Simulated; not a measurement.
# AgDy, PBE: a self-consistent calculation at fixed positions

Program: an electronic-structure code (development build), plane waves with its own PAW datasets. The cell is a known structure type with other elements put in, then strained and with its atoms displaced. It was generated, and needn't be a real material.

## Input

Lengths are in Å, energies in eV and positions fractional. Keys for the starting density, mixing and convergence are left out.

```yaml
crystal:
  lattice:
    - [-0.01252, 2.849947, 2.829034]
    - [2.847421, -0.013456, 2.82997]
    - [2.811771, 2.815233, 0.022194]
  atoms:
    - { symbol: Ag, position: [0.030122, 0.971985, 0.027969] }
    - { symbol: Dy, position: [0.491198, 0.461598, 0.537104] }
kpoints:
  mp_grid: { grid: [6, 6, 6], shift: [0.0, 0.0, 0.5] }
magnetization:
  spin_polarized: false
scf:
  occupations: { method: fermi_dirac }
  lower_state_search: "off"
hamiltonian:
  pseudopotentials: { kind: paw }
  xc: pbe
basis:
  ecutwfc: 420
```

## Result

- Free energy: -18192.1138 eV per cell, -9096.0569 eV per atom (its zero depends on the PAW datasets)
- Energy extrapolated to zero smearing: -18191.7246 eV per cell
- Valence electrons: 39
- k-points at the start of the run: 108
- Spin: not polarised

Electrons near each atom are the smooth valence density's integral over a sphere (radii in Å: Ag 1.40, Dy 1.40). The spheres may overlap, only waves up to 11 Å⁻¹ are summed, and the values aren't ionic charges.

| Atom | Electrons |
|---|---|
| Ag 1 | 18.32 |
| Dy 2 | 18.03 |

Long-wave Fourier components of the smooth valence density, as its integral over the cell times exp(-iG·r), in electrons:

| h k l | d, Å | Re | Im |
|---|---|---|---|
| 0 1 0 | 3.288 | 0.13 | -0.87 |
| 1 0 0 | 3.287 | -0.28 | -3.28 |
| 1 1 1 | 3.268 | -0.27 | -3.38 |
| 0 0 1 | 3.233 | 0.09 | 0.76 |
| 1 0 1 | 2.839 | 23.3 | -6.46 |
| 0 1 1 | 2.836 | 24.2 | 0.10 |
| 1 1 0 | 2.818 | 23.6 | 3.38 |
| 1 -1 0 | 2.023 | 16.6 | -4.65 |
| 2 1 1 | 2.008 | 16.5 | -2.05 |
| 1 2 1 | 2.007 | 16.7 | 2.51 |
| 0 1 -1 | 1.992 | 15.5 | 6.80 |
| 1 0 -1 | 1.991 | 16.6 | 2.35 |
| 1 1 2 | 1.989 | 16.2 | -4.40 |
| 2 0 1 | 1.721 | -1.44 | -2.60 |

This state isn't known to be the ground state.
